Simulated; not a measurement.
# C12Sb4, a composed functional: a self-consistent calculation at fixed positions

Program: an electronic-structure code (development build), plane waves with its own PAW datasets. The cell is a known structure type with other elements put in, at an estimated volume. It was generated, and needn't be a real material.

## Input

Lengths are in Å, energies in eV and positions fractional. Keys for the starting density, mixing and convergence are left out.

```yaml
crystal:
  lattice:
    - [4.913674, 0.0, 0.0]
    - [0.0, 6.068534, 0.0]
    - [0.0, 0.0, 7.326375]
  atoms:
    - { symbol: C, position: [0.671, 0.075, 0.25] }
    - { symbol: C, position: [0.329, 0.925, 0.75] }
    - { symbol: C, position: [0.171, 0.425, 0.75] }
    - { symbol: C, position: [0.829, 0.575, 0.25] }
    - { symbol: C, position: [0.142, 0.184, 0.067] }
    - { symbol: C, position: [0.858, 0.816, 0.567] }
    - { symbol: C, position: [0.642, 0.316, 0.933] }
    - { symbol: C, position: [0.358, 0.684, 0.433] }
    - { symbol: C, position: [0.858, 0.816, 0.933] }
    - { symbol: C, position: [0.142, 0.184, 0.433] }
    - { symbol: C, position: [0.358, 0.684, 0.067] }
    - { symbol: C, position: [0.642, 0.316, 0.567] }
    - { symbol: Sb, position: [0.0267, 0.995, 0.25] }
    - { symbol: Sb, position: [0.9733, 0.005, 0.75] }
    - { symbol: Sb, position: [0.5267, 0.505, 0.75] }
    - { symbol: Sb, position: [0.4733, 0.495, 0.25] }
kpoints:
  mp_grid: { grid: [4, 3, 3], shift: [0.0, 0.0, 0.0] }
magnetization:
  spin_polarized: false
scf:
  occupations: { method: tetrahedron }
  lower_state_search: "off"
hamiltonian:
  pseudopotentials: { kind: paw }
  xc: { exchange: r2scan, correlation: pbe }
total_charge: -1
basis:
  ecutwfc: 500
```

## Result

- Free energy: -28932.1671 eV per cell, -1808.2604 eV per atom (its zero depends on the PAW datasets)
- Valence electrons: 109
- k-points at the start of the run: 12
- Spin: not polarised

Electrons near each atom are the smooth valence density's integral over a sphere (radii in Å: C 1.06, Sb 1.40). The spheres may overlap, only waves up to 11 Å⁻¹ are summed, and the values aren't ionic charges.

| Atom | Electrons |
|---|---|
| C 1 | 3.57 |
| C 2 | 3.57 |
| C 3 | 3.57 |
| C 4 | 3.57 |
| C 5 | 3.54 |
| C 6 | 3.54 |
| C 7 | 3.54 |
| C 8 | 3.54 |
| C 9 | 3.54 |
| C 10 | 3.54 |
| C 11 | 3.54 |
| C 12 | 3.54 |
| Sb 13 | 14.26 |
| Sb 14 | 14.26 |
| Sb 15 | 14.26 |
| Sb 16 | 14.26 |

Long-wave Fourier components of the smooth valence density, as its integral over the cell times exp(-iG·r), in electrons:

| h k l | d, Å | Re | Im |
|---|---|---|---|
| 1 0 1 | 4.081 | -4.35 | 0.00 |
| 1 0 -1 | 4.081 | 4.35 | 0.00 |
| 1 1 0 | 3.819 | 41.6 | 0.00 |
| 1 -1 0 | 3.819 | 41.6 | 0.00 |
| 0 0 2 | 3.663 | -36.8 | 0.00 |
| 1 1 1 | 3.386 | -1.43 | 0.00 |
| 1 1 -1 | 3.386 | 1.43 | 0.00 |
| 1 -1 1 | 3.386 | 1.43 | 0.00 |
| 1 -1 -1 | 3.386 | -1.43 | 0.00 |
| 0 2 0 | 3.034 | 28.4 | 0.00 |
| 0 2 1 | 2.803 | -9.91 | 0.00 |
| 0 2 -1 | 2.803 | 9.91 | 0.00 |
| 1 1 2 | 2.644 | -25.3 | 0.00 |
| 1 1 -2 | 2.644 | -25.3 | 0.00 |

This state isn't known to be the ground state.
